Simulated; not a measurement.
# Ir4Lu4Ru4, r2SCAN: a self-consistent calculation at fixed positions

Program: an electronic-structure code (development build), plane waves with its own PAW datasets. The cell is a known structure type with other elements put in, at an estimated volume. It was generated, and needn't be a real material.

## Input

Lengths are in Å, energies in eV and positions fractional. Keys for the starting density, mixing and convergence are left out.

```yaml
crystal:
  lattice:
    - [6.578223, 0.0, 0.0]
    - [0.0, 4.136867, 0.0]
    - [0.0, 0.0, 7.427948]
  atoms:
    - { symbol: Ir, position: [0.338, 0.25, 0.43821] }
    - { symbol: Ir, position: [0.162, 0.75, 0.93821] }
    - { symbol: Ir, position: [0.838, 0.25, 0.06179] }
    - { symbol: Ir, position: [0.662, 0.75, 0.56179] }
    - { symbol: Lu, position: [0.9902, 0.25, 0.6899] }
    - { symbol: Lu, position: [0.5098, 0.75, 0.1899] }
    - { symbol: Lu, position: [0.4902, 0.25, 0.8101] }
    - { symbol: Lu, position: [0.0098, 0.75, 0.3101] }
    - { symbol: Ru, position: [0.2118, 0.25, 0.1152] }
    - { symbol: Ru, position: [0.2882, 0.75, 0.6152] }
    - { symbol: Ru, position: [0.7118, 0.25, 0.3848] }
    - { symbol: Ru, position: [0.7882, 0.75, 0.8848] }
kpoints:
  mp_grid: { grid: [3, 4, 3], shift: [0.0, 0.5, 0.5] }
magnetization:
  spin_polarized: false
scf:
  occupations: { method: fermi_dirac }
  lower_state_search: "off"
hamiltonian:
  pseudopotentials: { kind: paw }
  xc: r2scan
basis:
  ecutwfc: 500
```

## Result

- Free energy: -130336.0217 eV per cell, -10861.3351 eV per atom (its zero depends on the PAW datasets)
- Energy extrapolated to zero smearing: -130335.7705 eV per cell
- Valence electrons: 232
- k-points at the start of the run: 8
- Spin: not polarised

Electrons near each atom are the smooth valence density's integral over a sphere (radii in Å: Ir 1.40, Lu 1.40, Ru 1.40). The spheres may overlap, only waves up to 11 Å⁻¹ are summed, and the values aren't ionic charges.

| Atom | Electrons |
|---|---|
| Ir 1 | 16.31 |
| Ir 2 | 16.31 |
| Ir 3 | 16.31 |
| Ir 4 | 16.31 |
| Lu 5 | 23.08 |
| Lu 6 | 23.08 |
| Lu 7 | 23.08 |
| Lu 8 | 23.08 |
| Ru 9 | 15.60 |
| Ru 10 | 15.60 |
| Ru 11 | 15.60 |
| Ru 12 | 15.60 |

Long-wave Fourier components of the smooth valence density, as its integral over the cell times exp(-iG·r), in electrons:

| h k l | d, Å | Re | Im |
|---|---|---|---|
| 1 0 1 | 4.925 | 4.81 | 0.00 |
| 1 0 -1 | 4.925 | 4.81 | 0.00 |
| 0 0 2 | 3.714 | -16.5 | 0.00 |
| 0 1 1 | 3.614 | 23.1 | 0.00 |
| 0 1 -1 | 3.614 | -23.1 | 0.00 |
| 2 0 0 | 3.289 | 15.1 | 0.00 |
| 1 0 2 | 3.234 | -11.3 | 0.00 |
| 1 0 -2 | 3.234 | 11.3 | 0.00 |
| 1 1 1 | 3.168 | 1.93 | 0.00 |
| 1 1 -1 | 3.168 | 1.93 | 0.00 |
| 1 -1 1 | 3.168 | -1.93 | 0.00 |
| 1 -1 -1 | 3.168 | -1.93 | 0.00 |
| 2 0 1 | 3.007 | -6.25 | 0.00 |
| 2 0 -1 | 3.007 | 6.25 | 0.00 |

This state isn't known to be the ground state.
